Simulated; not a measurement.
# CmAs, r2SCAN: a self-consistent calculation at fixed positions

Program: an electronic-structure code (development build), plane waves with its own PAW datasets. The cell is a known structure type with other elements put in, then strained and with its atoms displaced. It was generated, and needn't be a real material.

## Input

Lengths are in Å, energies in eV and positions fractional. Keys for the starting density, mixing and convergence are left out.

```yaml
crystal:
  lattice:
    - [-0.006135, 3.019626, 3.069201]
    - [3.077175, 0.044399, 3.018667]
    - [3.122668, 3.014586, -0.001095]
  atoms:
    - { symbol: Cm, position: [0.565294, 0.48465, 0.421113] }
    - { symbol: As, position: [0.007031, 0.044059, 0.9383] }
kpoints:
  mp_grid: { grid: [5, 5, 5], shift: [0.0, 0.0, 0.5] }
magnetization:
  spin_polarized: false
scf:
  occupations: { method: fermi_dirac }
  lower_state_search: standard
hamiltonian:
  pseudopotentials: { kind: paw }
  xc: r2scan
basis:
  ecutwfc: 500
```

## Result

- Free energy: -21061.2113 eV per cell, -10530.6057 eV per atom (its zero depends on the PAW datasets)
- Energy extrapolated to zero smearing: -21061.1447 eV per cell
- Valence electrons: 33
- k-points at the start of the run: 63
- Spin: not polarised

Electrons near each atom are the smooth valence density's integral over a sphere (radii in Å: Cm 1.40, As 1.40). The spheres may overlap, only waves up to 11 Å⁻¹ are summed, and the values aren't ionic charges.

| Atom | Electrons |
|---|---|
| Cm 1 | 15.36 |
| As 2 | 14.18 |

Long-wave Fourier components of the smooth valence density, as its integral over the cell times exp(-iG·r), in electrons:

| h k l | d, Å | Re | Im |
|---|---|---|---|
| 1 0 0 | 3.541 | 1.00 | 3.97 |
| 1 1 1 | 3.533 | 0.24 | -1.27 |
| 0 0 1 | 3.532 | 0.56 | -1.07 |
| 0 1 0 | 3.464 | -0.24 | -4.10 |
| 0 1 1 | 3.103 | 18.5 | 6.67 |
| 1 1 0 | 3.044 | 19.0 | -6.23 |
| 1 0 1 | 2.994 | 19.0 | 4.22 |
| 1 0 -1 | 2.191 | 11.0 | -8.35 |
| 1 1 2 | 2.169 | 11.9 | 7.36 |
| 1 2 1 | 2.155 | 13.5 | 0.13 |
| 2 1 1 | 2.152 | 13.7 | -1.24 |
| 1 -1 0 | 2.141 | 12.8 | -1.26 |
| 0 1 -1 | 2.117 | 11.5 | -7.01 |
| 0 1 2 | 1.874 | 3.51 | -1.18 |

This state isn't known to be the ground state.
